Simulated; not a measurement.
# FeSnAg2S4Se, PBE with spin-orbit coupling: a self-consistent calculation at fixed positions

Program: an electronic-structure code (development build), plane waves with its own PAW datasets. The cell is a crystal's, with a point defect. It was generated, and needn't be a real material.

## Input

Lengths are in Å, energies in eV and positions fractional. Keys for the starting density, mixing and convergence are left out.

```yaml
crystal:
  lattice:
    - [-0.028678, 6.177741, 0.05545]
    - [6.137255, -0.028678, -0.125775]
    - [3.174367, 3.021594, -5.907176]
  atoms:
    - { symbol: Fe, position: [0.976215, 0.020724, 0.009374] }
    - { symbol: Sn, position: [0.504497, 0.511254, 0.01676] }
    - { symbol: Ag, position: [0.276987, 0.781704, 0.454539] }
    - { symbol: Ag, position: [0.756479, 0.239008, 0.476889] }
    - { symbol: S, position: [0.367627, 0.378014, 0.751598] }
    - { symbol: S, position: [0.5918, 0.096506, 0.305729] }
    - { symbol: S, position: [0.854605, 0.894823, 0.733691] }
    - { symbol: S, position: [0.116938, 0.602212, 0.255868] }
    - { symbol: Se, position: [0.494528, 0.93107, 0.996756] }
kpoints:
  mp_grid: { grid: [3, 4, 3], shift: [0.5, 0.5, 0.5] }
magnetization:
  noncollinear: true
  spin_orbit: true
scf:
  occupations: { method: fermi_dirac }
hamiltonian:
  pseudopotentials: { kind: paw_fr }
  xc: pbe
total_charge: -1
basis:
  ecutwfc: 420
```

## Result

- Free energy: -34758.0150 eV per cell, -3862.0017 eV per atom (its zero depends on the PAW datasets)
- Energy extrapolated to zero smearing: -34757.7952 eV per cell
- Valence electrons: 109
- k-points at the start of the run: 18
- Spin: spinor wavefunctions, with every site's spin moment under 0.01 μB

Electrons near each atom are the smooth valence density's integral over a sphere (radii in Å: Fe 1.40, Sn 1.40, Ag 1.40, S 1.32, Se 1.40). The spheres may overlap, only waves up to 11 Å⁻¹ are summed, and the values aren't ionic charges.

| Atom | Electrons |
|---|---|
| Fe 1 | 15.00 |
| Sn 2 | 12.30 |
| Ag 3 | 18.15 |
| Ag 4 | 18.21 |
| S 5 | 5.19 |
| S 6 | 5.48 |
| S 7 | 5.40 |
| S 8 | 5.38 |
| Se 9 | 15.16 |

Long-wave Fourier components of the smooth valence density, as its integral over the cell times exp(-iG·r), in electrons:

| h k l | d, Å | Re | Im |
|---|---|---|---|
| 0 0 1 | 5.868 | 5.11 | -8.70 |
| 0 1 1 | 5.529 | 12.3 | 6.07 |
| 1 0 0 | 5.506 | -14.3 | 1.82 |
| 1 0 1 | 5.426 | -11.3 | 0.73 |
| 0 1 0 | 5.347 | 20.1 | 4.23 |
| 1 -1 0 | 4.371 | -19.6 | 12.0 |
| 1 1 1 | 4.333 | -18.5 | -9.79 |
| 1 -1 -1 | 3.578 | 38.9 | -9.96 |
| 1 1 2 | 3.513 | 37.6 | -15.6 |
| 1 1 0 | 3.459 | 35.4 | 2.07 |
| 1 -1 1 | 3.438 | 37.0 | 23.7 |
| 0 1 2 | 3.361 | 15.2 | 5.42 |
| 1 0 -1 | 3.332 | -3.98 | -0.24 |
| 1 0 2 | 3.279 | -6.40 | 1.07 |

A later search on this cell and these settings reached a state 179 meV per atom lower, so the state above isn't the ground state.
